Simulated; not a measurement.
# Co2FeC6F6, PBE: a self-consistent calculation at fixed positions

Program: an electronic-structure code (development build), plane waves with its own PAW datasets. The cell is a known structure type with other elements put in, then strained and with its atoms displaced. It was generated, and needn't be a real material.

## Input

Lengths are in Å, energies in eV and positions fractional. Keys for the starting density, mixing and convergence are left out.

```yaml
crystal:
  lattice:
    - [-0.030291, 5.122134, 5.220259]
    - [5.270749, -0.117454, 5.307422]
    - [5.176092, 5.11464, -0.022798]
  atoms:
    - { symbol: Co, position: [0.491379, 0.510864, 0.511582] }
    - { symbol: Co, position: [0.24732, 0.250299, 0.241846] }
    - { symbol: Fe, position: [0.997886, 0.004326, 0.991824] }
    - { symbol: C, position: [0.837763, 0.187597, 0.188113] }
    - { symbol: C, position: [0.815057, 0.179074, 0.829654] }
    - { symbol: C, position: [0.203376, 0.808169, 0.799815] }
    - { symbol: C, position: [0.184145, 0.822372, 0.170072] }
    - { symbol: C, position: [0.804612, 0.823058, 0.19102] }
    - { symbol: C, position: [0.196052, 0.179534, 0.822555] }
    - { symbol: F, position: [0.679899, 0.316149, 0.32401] }
    - { symbol: F, position: [0.696846, 0.310048, 0.700741] }
    - { symbol: F, position: [0.300273, 0.69323, 0.68647] }
    - { symbol: F, position: [0.303555, 0.693859, 0.301692] }
    - { symbol: F, position: [0.685739, 0.697535, 0.30843] }
    - { symbol: F, position: [0.295143, 0.302394, 0.695427] }
kpoints:
  mp_grid: { grid: [3, 3, 3], shift: [0.0, 0.0, 0.5] }
magnetization:
  spin_polarized: false
scf:
  occupations: { method: fermi_dirac }
  lower_state_search: "off"
hamiltonian:
  pseudopotentials: { kind: paw }
  xc: pbe
basis:
  ecutwfc: 420
```

## Result

- Free energy: -21046.4210 eV per cell, -1403.0947 eV per atom (its zero depends on the PAW datasets)
- Energy extrapolated to zero smearing: -21045.9260 eV per cell
- Valence electrons: 116
- k-points at the start of the run: 14
- Spin: not polarised

Electrons near each atom are the smooth valence density's integral over a sphere (radii in Å: Co 1.39, Fe 1.40, C 1.06, F 0.96). The spheres may overlap, only waves up to 11 Å⁻¹ are summed, and the values aren't ionic charges.

| Atom | Electrons |
|---|---|
| Co 1 | 16.88 |
| Co 2 | 15.80 |
| Fe 3 | 16.93 |
| C 4 | 3.74 |
| C 5 | 4.37 |
| C 6 | 4.65 |
| C 7 | 4.19 |
| C 8 | 4.18 |
| C 9 | 4.79 |
| F 10 | 6.80 |
| F 11 | 6.89 |
| F 12 | 7.02 |
| F 13 | 6.88 |
| F 14 | 6.89 |
| F 15 | 7.01 |

Long-wave Fourier components of the smooth valence density, as its integral over the cell times exp(-iG·r), in electrons:

| h k l | d, Å | Re | Im |
|---|---|---|---|
| 0 1 0 | 6.154 | -5.96 | -14.9 |
| 1 0 0 | 6.020 | -6.15 | -17.1 |
| 0 0 1 | 6.007 | -5.54 | -13.7 |
| 1 1 1 | 5.972 | -7.47 | 17.0 |
| 1 1 0 | 5.274 | 38.0 | -1.80 |
| 0 1 1 | 5.237 | 38.7 | -2.94 |
| 1 0 1 | 5.175 | 38.1 | -0.38 |
| 1 2 1 | 3.739 | 32.5 | -1.06 |
| 0 1 -1 | 3.733 | 32.9 | -2.05 |
| 1 -1 0 | 3.726 | 32.9 | 2.81 |
| 1 0 -1 | 3.694 | 32.7 | -0.13 |
| 2 1 1 | 3.656 | 31.0 | 0.35 |
| 1 1 2 | 3.638 | 32.5 | 1.27 |
| 1 2 0 | 3.209 | -1.39 | 14.0 |

This state isn't known to be the ground state.
